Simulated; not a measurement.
# O6K2Ir, LDA: a self-consistent calculation at fixed positions

Program: an electronic-structure code (development build), plane waves with its own PAW datasets. The cell is a known structure type with other elements put in, then strained and with its atoms displaced. It was generated, and needn't be a real material.

## Input

Lengths are in Å, energies in eV and positions fractional. Keys for the starting density, mixing and convergence are left out.

```yaml
crystal:
  lattice:
    - [5.66668, -0.008053, 0.013093]
    - [-2.840314, 4.910722, -0.017479]
    - [0.010519, -0.010142, 4.546487]
  atoms:
    - { symbol: O, position: [0.165789, 0.82287, 0.210013] }
    - { symbol: O, position: [0.151886, 0.311896, 0.236709] }
    - { symbol: O, position: [0.67866, 0.852235, 0.20622] }
    - { symbol: O, position: [0.844839, 0.155286, 0.736838] }
    - { symbol: O, position: [0.311667, 0.171008, 0.764726] }
    - { symbol: O, position: [0.867006, 0.707642, 0.774387] }
    - { symbol: K, position: [0.327682, 0.670368, 0.714804] }
    - { symbol: K, position: [0.679247, 0.347968, 0.299396] }
    - { symbol: Ir, position: [0.009051, 0.997523, 0.00025] }
kpoints:
  mp_grid: { grid: [4, 4, 4], shift: [0.0, 0.0, 0.0] }
magnetization:
  spin_polarized: false
scf:
  occupations: { method: gaussian, width: 0.0119 }
  lower_state_search: "off"
hamiltonian:
  pseudopotentials: { kind: paw }
  xc: lda
basis:
  ecutwfc: 420
```

## Result

- Free energy: -17977.8040 eV per cell, -1997.5338 eV per atom (its zero depends on the PAW datasets)
- Energy extrapolated to zero smearing: -17977.8036 eV per cell
- Valence electrons: 71
- k-points at the start of the run: 36
- Spin: not polarised

Electrons near each atom are the smooth valence density's integral over a sphere (radii in Å: O 0.95, K 1.40, Ir 1.40). The spheres may overlap, only waves up to 11 Å⁻¹ are summed, and the values aren't ionic charges.

| Atom | Electrons |
|---|---|
| O 1 | 5.51 |
| O 2 | 5.50 |
| O 3 | 5.51 |
| O 4 | 5.44 |
| O 5 | 5.55 |
| O 6 | 5.65 |
| K 7 | 7.87 |
| K 8 | 7.86 |
| Ir 9 | 17.47 |

Long-wave Fourier components of the smooth valence density, as its integral over the cell times exp(-iG·r), in electrons:

| h k l | d, Å | Re | Im |
|---|---|---|---|
| 1 -1 0 | 4.913 | 12.7 | -0.06 |
| 0 1 0 | 4.907 | 13.6 | 0.78 |
| 1 0 0 | 4.901 | 15.0 | -1.35 |
| 0 0 1 | 4.546 | 13.2 | 0.40 |
| 1 -1 1 | 3.347 | 11.1 | 0.12 |
| 0 1 -1 | 3.342 | 15.0 | 1.73 |
| 1 0 1 | 3.336 | 14.9 | -0.78 |
| 1 0 -1 | 3.330 | 9.21 | -2.06 |
| 0 1 1 | 3.328 | 10.7 | 3.92 |
| 1 -1 -1 | 3.327 | 14.6 | -2.35 |
| 1 -2 0 | 2.836 | 10.3 | 2.48 |
| 2 -1 0 | 2.833 | 10.2 | -1.51 |
| 1 1 0 | 2.829 | 10.7 | 0.50 |
| 2 -2 0 | 2.457 | -6.38 | -1.21 |

This state isn't known to be the ground state.
